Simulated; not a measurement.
# V2Cl2O2, PBEsol: a self-consistent calculation at fixed positions

Program: an electronic-structure code (development build), plane waves with its own PAW datasets. The cell matches entry 2106692 of the Crystallography Open Database, at 0.991 times its volume per atom.

## Input

Lengths are in Å, energies in eV and positions fractional. Keys for the starting density, mixing and convergence are left out.

```yaml
crystal:
  lattice:
    - [3.76821185, 0.0, 0.0]
    - [0.0, 3.28970875, 0.0]
    - [0.0, 0.0, 7.8853322]
  atoms:
    - { symbol: V, position: [0.0, 0.5, 0.1148] }
    - { symbol: V, position: [0.5, 0.0, 0.8852] }
    - { symbol: Cl, position: [0.0, 0.0, 0.3279] }
    - { symbol: Cl, position: [0.5, 0.5, 0.6721] }
    - { symbol: O, position: [0.0, 0.0, 0.9542] }
    - { symbol: O, position: [0.5, 0.5, 0.0458] }
kpoints:
  mp_grid: { grid: [5, 6, 3], shift: [0.0, 0.0, 0.0] }
magnetization:
  spin_polarized: false
scf:
  occupations: { method: fermi_dirac }
  lower_state_search: "off"
hamiltonian:
  pseudopotentials: { kind: paw }
  xc: pbesol
basis:
  ecutwfc: 420
```

## Result

- Free energy: -9018.6565 eV per cell, -1503.1094 eV per atom (its zero depends on the PAW datasets)
- Energy extrapolated to zero smearing: -9018.4879 eV per cell
- Valence electrons: 52
- k-points at the start of the run: 24
- Spin: not polarised

Electrons near each atom are the smooth valence density's integral over a sphere (radii in Å: V 1.40, Cl 1.28, O 0.95). The spheres may overlap, only waves up to 11 Å⁻¹ are summed, and the values aren't ionic charges.

| Atom | Electrons |
|---|---|
| V 1 | 12.68 |
| V 2 | 12.68 |
| Cl 3 | 6.24 |
| Cl 4 | 6.24 |
| O 5 | 5.73 |
| O 6 | 5.73 |

Long-wave Fourier components of the smooth valence density, as its integral over the cell times exp(-iG·r), in electrons:

| h k l | d, Å | Re | Im |
|---|---|---|---|
| 0 0 1 | 7.885 | 23.0 | 0.00 |
| 0 0 2 | 3.943 | 5.69 | 0.00 |
| 1 0 1 | 3.400 | 0.00 | -16.3 |
| 1 0 -1 | 3.400 | 0.00 | 16.3 |
| 0 1 1 | 3.036 | 0.00 | 7.25 |
| 0 1 -1 | 3.036 | 0.00 | -7.25 |
| 1 0 2 | 2.724 | 0.00 | -5.87 |
| 1 0 -2 | 2.724 | 0.00 | 5.87 |
| 0 0 3 | 2.628 | 2.52 | 0.00 |
| 0 1 2 | 2.526 | 0.00 | 22.8 |
| 0 1 -2 | 2.526 | 0.00 | -22.8 |
| 1 1 0 | 2.478 | -1.58 | 0.00 |
| 1 -1 0 | 2.478 | -1.58 | 0.00 |
| 1 1 1 | 2.364 | -5.27 | 0.00 |

This state isn't known to be the ground state.
